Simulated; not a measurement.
# Sn2F3O2, B3LYP5: a self-consistent calculation at fixed positions

Program: an electronic-structure code (development build), plane waves with its own PAW datasets. The system is an isolated atom, molecule or cluster in a periodic box.

## Input

Lengths are in Å, energies in eV and positions fractional. Keys for the starting density, mixing and convergence are left out.

```yaml
crystal:
  lattice:
    - [16.556494, 0.0, 0.0]
    - [0.0, 16.556494, 0.0]
    - [0.0, 0.0, 16.556494]
  atoms:
    - { symbol: Sn, position: [0.5, 0.5, 0.5] }
    - { symbol: F, position: [0.556977399, 0.419874098, 0.446566526] }
    - { symbol: F, position: [0.556977399, 0.580125902, 0.446566526] }
    - { symbol: F, position: [0.417050819, 0.5, 0.424358387] }
    - { symbol: O, position: [0.447385738, 0.574779047, 0.575408297] }
    - { symbol: O, position: [0.447385738, 0.425220953, 0.575408297] }
    - { symbol: Sn, position: [0.447385738, 0.307667061, 0.575408297] }
kpoints:
  mp_grid: { grid: [1, 1, 1], shift: [0, 0, 0] }
magnetization:
  spin_polarized: true
scf:
  occupations: { method: fermi_dirac }
hamiltonian:
  pseudopotentials: { kind: paw }
  xc: b3lyp5
basis:
  ecutwfc: 420
```

## Result

- Free energy: -15627.8584 eV per cell, -2232.5512 eV per atom (its zero depends on the PAW datasets)
- Energy extrapolated to zero smearing: -15627.8584 eV per cell
- Valence electrons: 61
- k-points at the start of the run: 1
- Spin: collinear
- Total spin moment of the cell: about 1.0 μB

Electrons near each atom are the smooth valence density's integral over a sphere (radii in Å: Sn 1.40, F 0.96, O 0.95). The spheres may overlap, only waves up to 11 Å⁻¹ are summed, and the values aren't ionic charges. The spin moments are the program's own, from other spheres that don't overlap.

| Atom | Electrons | Spin moment, μB |
|---|---|---|
| Sn 1 | 13.44 | 0.00 |
| F 2 | 6.78 | 0.00 |
| F 3 | 6.77 | 0.00 |
| F 4 | 6.79 | 0.00 |
| O 5 | 5.40 | 0.83 |
| O 6 | 5.70 | 0.02 |
| Sn 7 | 12.09 | 0.00 |

Long-wave Fourier components of the smooth valence density, as its integral over the cell times exp(-iG·r), in electrons:

| h k l | d, Å | Re | Im |
|---|---|---|---|
| 0 0 1 | 16.556 | -55.7 | 3.46 |
| 0 1 0 | 16.556 | -48.6 | -12.1 |
| 1 0 0 | 16.556 | -56.8 | -6.83 |
| 0 1 1 | 11.707 | 50.1 | 11.0 |
| 0 1 -1 | 11.707 | 39.3 | 10.1 |
| 1 0 1 | 11.707 | 55.7 | 2.19 |
| 1 0 -1 | 11.707 | 48.2 | 9.20 |
| 1 1 0 | 11.707 | 41.5 | 15.5 |
| 1 -1 0 | 11.707 | 49.1 | -6.96 |
| 1 1 1 | 9.559 | -45.5 | -15.1 |
| 1 1 -1 | 9.559 | -31.3 | -11.5 |
| 1 -1 1 | 9.559 | -42.1 | 7.95 |
| 1 -1 -1 | 9.559 | -48.0 | 4.71 |
| 0 0 2 | 8.278 | 41.4 | -5.16 |

This state isn't known to be the ground state.
